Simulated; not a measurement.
# RbZnF4, r2SCAN: a self-consistent calculation at fixed positions

Program: an electronic-structure code (development build), plane waves with its own PAW datasets. The cell is a known structure type with other elements put in, at an estimated volume. It was generated, and needn't be a real material.

## Input

Lengths are in Å, energies in eV and positions fractional. Keys for the starting density, mixing and convergence are left out.

```yaml
crystal:
  lattice:
    - [3.605443, 0.0, 0.0]
    - [0.0, 3.605443, 0.0]
    - [0.0, 0.0, 6.214477]
  atoms:
    - { symbol: Rb, position: [0.5, 0.5, 0.5] }
    - { symbol: Zn, position: [0.0, 0.0, 0.0] }
    - { symbol: F, position: [0.5, 0.0, 0.0] }
    - { symbol: F, position: [0.0, 0.5, 0.0] }
    - { symbol: F, position: [0.0, 0.0, 0.277] }
    - { symbol: F, position: [0.0, 0.0, 0.723] }
kpoints:
  mp_grid: { grid: [5, 5, 3], shift: [0.5, 0.5, 0.0] }
magnetization:
  spin_polarized: false
scf:
  occupations: { method: fermi_dirac }
  lower_state_search: "off"
hamiltonian:
  pseudopotentials: { kind: paw }
  xc: r2scan
basis:
  ecutwfc: 500
```

## Result

- Free energy: -9844.0073 eV per cell, -1640.6679 eV per atom (its zero depends on the PAW datasets)
- Energy extrapolated to zero smearing: -9843.9751 eV per cell
- Valence electrons: 49
- k-points at the start of the run: 12
- Spin: not polarised

Electrons near each atom are the smooth valence density's integral over a sphere (radii in Å: Rb 1.40, Zn 1.40, F 0.96). The spheres may overlap, only waves up to 11 Å⁻¹ are summed, and the values aren't ionic charges.

| Atom | Electrons |
|---|---|
| Rb 1 | 7.44 |
| Zn 2 | 14.23 |
| F 3 | 6.82 |
| F 4 | 6.82 |
| F 5 | 6.78 |
| F 6 | 6.78 |

Long-wave Fourier components of the smooth valence density, as its integral over the cell times exp(-iG·r), in electrons:

| h k l | d, Å | Re | Im |
|---|---|---|---|
| 0 0 1 | 6.215 | 14.5 | 0.00 |
| 0 1 0 | 3.605 | 15.8 | 0.00 |
| 1 0 0 | 3.605 | 15.8 | 0.00 |
| 0 1 1 | 3.119 | 10.8 | 0.00 |
| 0 1 -1 | 3.119 | 10.8 | 0.00 |
| 1 0 1 | 3.119 | 10.8 | 0.00 |
| 1 0 -1 | 3.119 | 10.8 | 0.00 |
| 0 0 2 | 3.107 | 13.3 | 0.00 |
| 1 1 0 | 2.549 | 10.8 | 0.00 |
| 1 -1 0 | 2.549 | 10.8 | 0.00 |
| 1 1 1 | 2.359 | -6.61 | 0.00 |
| 1 1 -1 | 2.359 | -6.61 | 0.00 |
| 1 -1 1 | 2.359 | -6.61 | 0.00 |
| 1 -1 -1 | 2.359 | -6.61 | 0.00 |

This state isn't known to be the ground state.
